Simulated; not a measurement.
# LaS2Rb, r2SCAN: a self-consistent calculation at fixed positions

Program: an electronic-structure code (development build), plane waves with its own PAW datasets. The cell is a known structure type with other elements put in, at an estimated volume. It was generated, and needn't be a real material.

## Input

Lengths are in Å, energies in eV and positions fractional. Keys for the starting density, mixing and convergence are left out.

```yaml
crystal:
  lattice:
    - [2.060462, 3.568817, 0.0]
    - [-2.060462, 3.568817, 0.0]
    - [0.0, -2.379211, 7.818841]
  atoms:
    - { symbol: La, position: [0.5, 0.5, 0.5] }
    - { symbol: S, position: [0.2308, 0.2308, 0.6924] }
    - { symbol: S, position: [0.7692, 0.7692, 0.3076] }
    - { symbol: Rb, position: [0.0, 0.0, 0.0] }
kpoints:
  mp_grid: { grid: [5, 5, 3], shift: [0.5, 0.5, 0.0] }
magnetization:
  spin_polarized: false
scf:
  occupations: { method: fermi_dirac, width: 0.0537 }
  lower_state_search: "off"
hamiltonian:
  pseudopotentials: { kind: paw }
  xc: r2scan
basis:
  ecutwfc: 500
```

## Result

- Free energy: -11362.7968 eV per cell, -2840.6992 eV per atom (its zero depends on the PAW datasets)
- Energy extrapolated to zero smearing: -11362.7968 eV per cell
- Valence electrons: 32
- k-points at the start of the run: 24
- Spin: not polarised

Electrons near each atom are the smooth valence density's integral over a sphere (radii in Å: La 1.40, S 1.32, Rb 1.40). The spheres may overlap, only waves up to 11 Å⁻¹ are summed, and the values aren't ionic charges.

| Atom | Electrons |
|---|---|
| La 1 | 8.23 |
| S 2 | 5.44 |
| S 3 | 5.44 |
| Rb 4 | 7.47 |

Long-wave Fourier components of the smooth valence density, as its integral over the cell times exp(-iG·r), in electrons:

| h k l | d, Å | Re | Im |
|---|---|---|---|
| 0 0 1 | 7.819 | -5.30 | 0.00 |
| 0 0 2 | 3.909 | 5.36 | 0.00 |
| 1 0 0 | 3.528 | 0.81 | 0.00 |
| 0 1 0 | 3.528 | 0.81 | 0.00 |
| 1 1 -1 | 3.528 | 0.81 | 0.00 |
| 1 0 -1 | 3.414 | 3.30 | 0.00 |
| 0 1 -1 | 3.414 | 3.30 | 0.00 |
| 1 1 0 | 3.414 | 3.30 | 0.00 |
| 1 0 1 | 3.049 | 13.4 | 0.00 |
| 0 1 1 | 3.049 | 13.4 | 0.00 |
| 1 1 -2 | 3.049 | 13.4 | 0.00 |
| 1 0 -2 | 2.840 | 3.00 | 0.00 |
| 0 1 -2 | 2.840 | 3.00 | 0.00 |
| 1 1 1 | 2.840 | 3.00 | 0.00 |

This state isn't known to be the ground state.
